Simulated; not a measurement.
# Sn2Rb4Au7, a composed functional: a self-consistent calculation at fixed positions

Program: an electronic-structure code (development build), plane waves with its own PAW datasets. The cell is a known structure type with other elements put in, at an estimated volume, with no exact symmetry. It was generated, and needn't be a real material.

## Input

Lengths are in Å, energies in eV and positions fractional. Keys for the starting density, mixing and convergence are left out.

```yaml
crystal:
  lattice:
    - [6.90290764, -0.01588684, -0.01646534]
    - [-3.46521267, 5.97340996, 0.0157073]
    - [-3.47951661, 2.00873738, 9.75858959]
  atoms:
    - { symbol: Sn, position: [0.478415, 0.558475, 0.350192] }
    - { symbol: Sn, position: [0.563051, 0.476423, 0.652042] }
    - { symbol: Rb, position: [0.827234, 0.1886, 0.451142] }
    - { symbol: Rb, position: [0.195262, 0.798015, 0.561245] }
    - { symbol: Au, position: [0.026574, 0.984067, 0.015023] }
    - { symbol: Au, position: [0.818201, 0.206531, 0.778299] }
    - { symbol: Au, position: [0.800644, 0.820105, 0.766017] }
    - { symbol: Au, position: [0.201717, 0.220139, 0.753329] }
    - { symbol: Au, position: [0.18937, 0.765322, 0.234106] }
    - { symbol: Au, position: [0.822464, 0.793198, 0.22409] }
    - { symbol: Au, position: [0.200838, 0.205246, 0.224317] }
    - { symbol: Rb, position: [0.664209, 0.287824, 0.065603] }
    - { symbol: Rb, position: [0.31686, 0.681577, 0.943708] }
kpoints:
  mp_grid: { grid: [3, 3, 2], shift: [0.0, 0.0, 0.0] }
magnetization:
  spin_polarized: false
scf:
  occupations: { method: fermi_dirac }
  lower_state_search: "off"
hamiltonian:
  pseudopotentials: { kind: paw }
  xc: { exchange: { pbe: 0.34, b88: 0.66 }, correlation: vwn5 }
basis:
  ecutwfc: 420
```

## Result

- Free energy: -118361.6999 eV per cell, -9104.7461 eV per atom (its zero depends on the PAW datasets)
- Energy extrapolated to zero smearing: -118361.6361 eV per cell
- Valence electrons: 197
- k-points at the start of the run: 10
- Spin: not polarised

Electrons near each atom are the smooth valence density's integral over a sphere (radii in Å: Sn 1.40, Rb 1.40, Au 1.40). The spheres may overlap, only waves up to 11 Å⁻¹ are summed, and the values aren't ionic charges.

| Atom | Electrons |
|---|---|
| Sn 1 | 12.35 |
| Sn 2 | 12.40 |
| Rb 3 | 7.47 |
| Rb 4 | 7.46 |
| Au 5 | 17.97 |
| Au 6 | 17.89 |
| Au 7 | 17.96 |
| Au 8 | 17.94 |
| Au 9 | 17.97 |
| Au 10 | 18.01 |
| Au 11 | 17.90 |
| Rb 12 | 7.46 |
| Rb 13 | 7.46 |

Long-wave Fourier components of the smooth valence density, as its integral over the cell times exp(-iG·r), in electrons:

| h k l | d, Å | Re | Im |
|---|---|---|---|
| 0 0 1 | 9.748 | 15.5 | -1.26 |
| 1 -1 -1 | 5.871 | 24.1 | -4.63 |
| 0 1 0 | 5.842 | 19.1 | 3.19 |
| 1 0 0 | 5.839 | 28.4 | -1.87 |
| 1 -1 0 | 5.530 | 54.8 | 1.14 |
| 0 1 1 | 5.528 | 53.0 | 1.37 |
| 1 0 -1 | 5.527 | 49.6 | -0.41 |
| 0 0 2 | 4.874 | -63.9 | -8.01 |
| 1 -1 -2 | 4.644 | -10.5 | 2.50 |
| 0 1 -1 | 4.616 | -4.84 | -1.47 |
| 1 0 1 | 4.614 | -4.33 | -4.16 |
| 0 1 2 | 4.181 | -0.08 | -1.97 |
| 1 0 -2 | 4.181 | -5.15 | 2.24 |
| 1 -1 1 | 4.172 | -6.88 | -2.92 |

This state isn't known to be the ground state.
